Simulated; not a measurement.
# Cd2Se2, PBE with spin-orbit coupling: a self-consistent calculation at fixed positions

Program: an electronic-structure code (development build), plane waves with its own PAW datasets. The cell matches entry 9016056 of the Crystallography Open Database, at 1.044 times its volume per atom.

## Input

Lengths are in Å, energies in eV and positions fractional. Keys for the starting density, mixing and convergence are left out.

```yaml
crystal:
  lattice:
    - [4.36102996, 0.0, 0.0]
    - [-2.18051498, 3.77675947, 0.0]
    - [0.0, 0.0, 7.11114678]
  atoms:
    - { symbol: Cd, position: [0.33333, 0.66667, 0.0] }
    - { symbol: Cd, position: [0.66666, 0.33333, 0.5] }
    - { symbol: Se, position: [0.33333, 0.66667, 0.37679] }
    - { symbol: Se, position: [0.66666, 0.33333, 0.87679] }
kpoints:
  mp_grid: { grid: [5, 5, 3], shift: [0.0, 0.0, 0.5] }
magnetization:
  noncollinear: true
  spin_orbit: true
scf:
  occupations: { method: fermi_dirac }
hamiltonian:
  pseudopotentials: { kind: paw_fr }
  xc: pbe
basis:
  ecutwfc: 420
```

## Result

- Free energy: -27455.2838 eV per cell, -6863.8210 eV per atom (its zero depends on the PAW datasets)
- Energy extrapolated to zero smearing: -27455.2837 eV per cell
- Valence electrons: 72
- k-points at the start of the run: 10
- Spin: spinor wavefunctions, with every site's spin moment under 0.01 μB

Electrons near each atom are the smooth valence density's integral over a sphere (radii in Å: Cd 1.40, Se 1.40). The spheres may overlap, only waves up to 11 Å⁻¹ are summed, and the values aren't ionic charges.

| Atom | Electrons |
|---|---|
| Cd 1 | 18.69 |
| Cd 2 | 18.69 |
| Se 3 | 15.07 |
| Se 4 | 15.07 |

Long-wave Fourier components of the smooth valence density, as its integral over the cell times exp(-iG·r), in electrons:

| h k l | d, Å | Re | Im |
|---|---|---|---|
| 1 0 0 | 3.777 | -27.7 | 0.00 |
| 1 -1 0 | 3.777 | -27.7 | 0.00 |
| 0 1 0 | 3.777 | -27.7 | 0.00 |
| 0 0 2 | 3.556 | 30.2 | 24.1 |
| 1 0 1 | 3.336 | -14.1 | -10.4 |
| 1 0 -1 | 3.336 | 14.1 | -10.4 |
| 1 -1 1 | 3.336 | 14.1 | 10.4 |
| 1 -1 -1 | 3.336 | -14.1 | 10.4 |
| 0 1 1 | 3.336 | 14.1 | 10.4 |
| 0 1 -1 | 3.336 | -14.1 | 10.4 |
| 1 0 2 | 2.589 | -12.3 | -9.77 |
| 1 0 -2 | 2.589 | -12.3 | 9.77 |
| 1 -1 2 | 2.589 | -12.3 | -9.77 |
| 1 -1 -2 | 2.589 | -12.3 | 9.77 |

This state isn't known to be the ground state.
